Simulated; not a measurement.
# NdAs3, r2SCAN: a self-consistent calculation at fixed positions

Program: an electronic-structure code (development build), plane waves with its own PAW datasets. The cell is a known structure type with other elements put in, at an estimated volume. It was generated, and needn't be a real material.

## Input

Lengths are in Å, energies in eV and positions fractional. Keys for the starting density, mixing and convergence are left out.

```yaml
crystal:
  lattice:
    - [4.456133, 0.0, 0.0]
    - [0.0, 4.456133, 0.0]
    - [0.0, 0.0, 4.456133]
  atoms:
    - { symbol: Nd, position: [0.0, 0.0, 0.0] }
    - { symbol: As, position: [0.0, 0.5, 0.5] }
    - { symbol: As, position: [0.5, 0.0, 0.5] }
    - { symbol: As, position: [0.5, 0.5, 0.0] }
kpoints:
  mp_grid: { grid: [4, 4, 4], shift: [0.0, 0.0, 0.0] }
magnetization:
  spin_polarized: false
scf:
  occupations: { method: gaussian, width: 0.1775 }
  lower_state_search: standard
hamiltonian:
  pseudopotentials: { kind: paw }
  xc: r2scan
basis:
  ecutwfc: 500
```

## Result

- Free energy: -21938.7646 eV per cell, -5484.6911 eV per atom (its zero depends on the PAW datasets)
- Energy extrapolated to zero smearing: -21938.6625 eV per cell
- Valence electrons: 59
- k-points at the start of the run: 36 (the crystal's symmetry wasn't imposed)
- Spin: not polarised

Electrons near each atom are the smooth valence density's integral over a sphere (radii in Å: Nd 1.40, As 1.40). The spheres may overlap, only waves up to 11 Å⁻¹ are summed, and the values aren't ionic charges.

| Atom | Electrons |
|---|---|
| Nd 1 | 11.57 |
| As 2 | 13.89 |
| As 3 | 13.89 |
| As 4 | 13.89 |

Long-wave Fourier components of the smooth valence density, as its integral over the cell times exp(-iG·r), in electrons:

| h k l | d, Å | Re | Im |
|---|---|---|---|
| 0 0 1 | 4.456 | -2.75 | 0.00 |
| 0 1 0 | 4.456 | -2.75 | 0.00 |
| 1 0 0 | 4.456 | -2.75 | 0.00 |
| 0 1 1 | 3.151 | -3.50 | 0.00 |
| 0 1 -1 | 3.151 | -3.50 | 0.00 |
| 1 0 1 | 3.151 | -3.50 | 0.00 |
| 1 0 -1 | 3.151 | -3.50 | 0.00 |
| 1 1 0 | 3.151 | -3.50 | 0.00 |
| 1 -1 0 | 3.151 | -3.50 | 0.00 |
| 1 1 1 | 2.573 | 32.1 | 0.00 |
| 1 1 -1 | 2.573 | 32.1 | 0.00 |
| 1 -1 1 | 2.573 | 32.1 | 0.00 |
| 1 -1 -1 | 2.573 | 32.1 | 0.00 |
| 0 0 2 | 2.228 | 27.7 | 0.00 |

This state isn't known to be the ground state.
